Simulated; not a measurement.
# VF6Cs2Tl, r2SCAN: a self-consistent calculation at fixed positions

Program: an electronic-structure code (development build), plane waves with its own PAW datasets. The cell is strained, with displaced atoms. It was generated, and needn't be a real material.

## Input

Lengths are in Å, energies in eV and positions fractional. Keys for the starting density, mixing and convergence are left out.

```yaml
crystal:
  lattice:
    - [-0.063663, 4.621718, 4.388964]
    - [4.536274, -0.011013, 4.336314]
    - [4.554102, 4.586895, -0.02884]
  atoms:
    - { symbol: V, position: [0.965586, 0.019369, 0.988536] }
    - { symbol: F, position: [0.76949, 0.227247, 0.219872] }
    - { symbol: F, position: [0.203622, 0.79437, 0.227266] }
    - { symbol: F, position: [0.177244, 0.801445, 0.819134] }
    - { symbol: F, position: [0.768323, 0.245281, 0.796926] }
    - { symbol: F, position: [0.220449, 0.227469, 0.742762] }
    - { symbol: F, position: [0.785834, 0.787432, 0.213924] }
    - { symbol: Cs, position: [0.267456, 0.24861, 0.22669] }
    - { symbol: Cs, position: [0.748802, 0.761726, 0.751253] }
    - { symbol: Tl, position: [0.510498, 0.507177, 0.490099] }
kpoints:
  mp_grid: { grid: [4, 4, 4], shift: [0.5, 0.5, 0.5] }
magnetization:
  spin_polarized: false
scf:
  occupations: { method: fermi_dirac }
  lower_state_search: "off"
hamiltonian:
  pseudopotentials: { kind: paw }
  xc: r2scan
basis:
  ecutwfc: 500
```

## Result

- Free energy: -30615.9775 eV per cell, -3061.5977 eV per atom (its zero depends on the PAW datasets)
- Energy extrapolated to zero smearing: -30615.7926 eV per cell
- Valence electrons: 86
- k-points at the start of the run: 32
- Spin: not polarised

Electrons near each atom are the smooth valence density's integral over a sphere (radii in Å: V 1.40, F 0.96, Cs 1.40, Tl 1.40). The spheres may overlap, only waves up to 11 Å⁻¹ are summed, and the values aren't ionic charges.

| Atom | Electrons |
|---|---|
| V 1 | 13.43 |
| F 2 | 6.73 |
| F 3 | 6.71 |
| F 4 | 6.78 |
| F 5 | 6.79 |
| F 6 | 6.73 |
| F 7 | 6.79 |
| Cs 8 | 6.69 |
| Cs 9 | 6.69 |
| Tl 10 | 11.21 |

Long-wave Fourier components of the smooth valence density, as its integral over the cell times exp(-iG·r), in electrons:

| h k l | d, Å | Re | Im |
|---|---|---|---|
| 1 0 0 | 5.275 | 8.61 | 3.69 |
| 0 0 1 | 5.223 | 9.43 | -0.39 |
| 0 1 0 | 5.192 | 8.42 | -1.48 |
| 1 1 1 | 5.177 | 10.3 | 1.87 |
| 1 0 1 | 4.610 | 22.4 | 4.56 |
| 0 1 1 | 4.576 | 23.7 | 0.13 |
| 1 1 0 | 4.377 | 22.7 | 2.06 |
| 1 -1 0 | 3.264 | 14.0 | -1.92 |
| 1 1 2 | 3.232 | 14.1 | 8.27 |
| 1 0 -1 | 3.192 | 13.9 | 0.39 |
| 2 1 1 | 3.182 | 13.1 | 2.99 |
| 0 1 -1 | 3.166 | 12.2 | -0.21 |
| 1 2 1 | 3.135 | 13.2 | -2.18 |
| 2 0 1 | 2.781 | 0.48 | 4.57 |

This state isn't known to be the ground state.
